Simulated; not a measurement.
# I2Sb2Se4Mn2, PBEsol: a self-consistent calculation at fixed positions

Program: an electronic-structure code (development build), plane waves with its own PAW datasets. The cell is strained, with displaced atoms. It was generated, and needn't be a real material.

## Input

Lengths are in Å, energies in eV and positions fractional. Keys for the starting density, mixing and convergence are left out.

```yaml
crystal:
  lattice:
    - [0.147789, 4.091581, -0.035465]
    - [6.529596, -1.801928, 0.259342]
    - [-0.144437, 0.096977, -10.33679]
  atoms:
    - { symbol: I, position: [0.385671, 0.765448, 0.903421] }
    - { symbol: I, position: [0.551255, 0.276571, 0.085704] }
    - { symbol: Sb, position: [0.232064, 0.582994, 0.320447] }
    - { symbol: Sb, position: [0.721449, 0.453464, 0.688905] }
    - { symbol: Se, position: [0.085458, 0.141179, 0.743398] }
    - { symbol: Se, position: [0.894408, 0.844307, 0.256696] }
    - { symbol: Se, position: [0.340394, 0.742035, 0.575589] }
    - { symbol: Se, position: [0.653552, 0.27377, 0.479162] }
    - { symbol: Mn, position: [0.974106, 0.007505, 0.499726] }
    - { symbol: Mn, position: [0.993893, 0.960608, 0.01092] }
kpoints:
  mp_grid: { grid: [5, 3, 2], shift: [0.5, 0.5, 0.5] }
magnetization:
  spin_polarized: false
scf:
  occupations: { method: gaussian, width: 0.0661 }
  lower_state_search: "off"
hamiltonian:
  pseudopotentials: { kind: paw }
  xc: pbesol
basis:
  ecutwfc: 420
```

## Result

- Free energy: -57112.3044 eV per cell, -5711.2304 eV per atom (its zero depends on the PAW datasets)
- Energy extrapolated to zero smearing: -57112.2804 eV per cell
- Valence electrons: 158
- k-points at the start of the run: 15
- Spin: not polarised

Electrons near each atom are the smooth valence density's integral over a sphere (radii in Å: I 1.40, Sb 1.40, Se 1.40, Mn 1.40). The spheres may overlap, only waves up to 11 Å⁻¹ are summed, and the values aren't ionic charges.

| Atom | Electrons |
|---|---|
| I 1 | 15.09 |
| I 2 | 15.02 |
| Sb 3 | 12.88 |
| Sb 4 | 12.98 |
| Se 5 | 14.78 |
| Se 6 | 14.92 |
| Se 7 | 14.86 |
| Se 8 | 15.05 |
| Mn 9 | 14.11 |
| Mn 10 | 14.14 |

Long-wave Fourier components of the smooth valence density, as its integral over the cell times exp(-iG·r), in electrons:

| h k l | d, Å | Re | Im |
|---|---|---|---|
| 0 0 1 | 10.323 | -14.5 | 5.29 |
| 0 1 0 | 6.586 | 16.6 | 6.40 |
| 0 1 -1 | 5.687 | 1.65 | 2.57 |
| 0 1 1 | 5.427 | 17.6 | 4.17 |
| 0 0 2 | 5.162 | 14.9 | -7.68 |
| 0 1 -2 | 4.168 | 36.1 | -7.03 |
| 1 0 0 | 3.983 | 8.77 | -0.84 |
| 0 1 2 | 3.965 | 2.59 | -4.37 |
| 1 -1 0 | 3.821 | 9.29 | -6.55 |
| 1 0 1 | 3.723 | 2.83 | -8.98 |
| 1 0 -1 | 3.710 | -12.4 | -0.86 |
| 1 -1 1 | 3.625 | 4.77 | -9.81 |
| 1 -1 -1 | 3.543 | 17.0 | -2.05 |
| 0 0 3 | 3.441 | 5.23 | 2.86 |

This state isn't known to be the ground state.
